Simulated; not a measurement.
# TiSe2Li, PBE: a self-consistent calculation at fixed positions

Program: an electronic-structure code (development build), plane waves with its own PAW datasets. The cell is a known structure type with other elements put in, then strained and with its atoms displaced. It was generated, and needn't be a real material.

## Input

Lengths are in Å, energies in eV and positions fractional. Keys for the starting density, mixing and convergence are left out.

```yaml
crystal:
  lattice:
    - [1.821028, 3.107121, -0.081815]
    - [-1.821138, 3.107185, 0.005383]
    - [-0.155991, -0.078941, 6.415936]
  atoms:
    - { symbol: Ti, position: [0.075716, 0.943682, 0.014746] }
    - { symbol: Se, position: [0.369775, 0.343564, 0.220333] }
    - { symbol: Se, position: [0.583811, 0.707658, 0.769805] }
    - { symbol: Li, position: [0.99594, 0.004918, 0.496605] }
kpoints:
  mp_grid: { grid: [6, 6, 3], shift: [0.5, 0.0, 0.5] }
magnetization:
  spin_polarized: false
scf:
  occupations: { method: fermi_dirac }
  lower_state_search: "off"
hamiltonian:
  pseudopotentials: { kind: paw }
  xc: pbe
basis:
  ecutwfc: 420
```

## Result

- Free energy: -13646.5982 eV per cell, -3411.6495 eV per atom (its zero depends on the PAW datasets)
- Energy extrapolated to zero smearing: -13646.5510 eV per cell
- Valence electrons: 47
- k-points at the start of the run: 54
- Spin: not polarised

Electrons near each atom are the smooth valence density's integral over a sphere (radii in Å: Ti 1.40, Se 1.40, Li 1.40). The spheres may overlap, only waves up to 11 Å⁻¹ are summed, and the values aren't ionic charges.

| Atom | Electrons |
|---|---|
| Ti 1 | 11.23 |
| Se 2 | 15.33 |
| Se 3 | 15.21 |
| Li 4 | 2.71 |

Long-wave Fourier components of the smooth valence density, as the integral over the cell of the density times exp(-iG·r), in electrons:

| h k l | d, Å | Re | Im |
|---|---|---|---|
| 0 0 1 | 6.409 | 12.4 | -0.87 |
| 0 0 2 | 3.204 | -12.3 | -2.68 |
| 0 1 0 | 3.141 | -0.21 | 4.10 |
| 1 0 0 | 3.139 | -8.85 | -6.04 |
| 1 1 0 | 3.106 | 3.91 | -0.84 |
| 1 0 -1 | 2.881 | 15.2 | -1.49 |
| 0 1 1 | 2.854 | -15.2 | 4.52 |
| 1 1 -1 | 2.823 | -15.7 | 0.81 |
| 0 1 -1 | 2.789 | 21.4 | -0.22 |
| 1 1 1 | 2.769 | 23.9 | -1.19 |
| 1 0 1 | 2.760 | -11.0 | -6.50 |
| 1 0 -2 | 2.305 | 23.6 | -0.23 |
| 0 1 2 | 2.277 | 9.14 | 0.82 |
| 1 1 -2 | 2.258 | 5.96 | 0.35 |

This state isn't known to be the ground state.
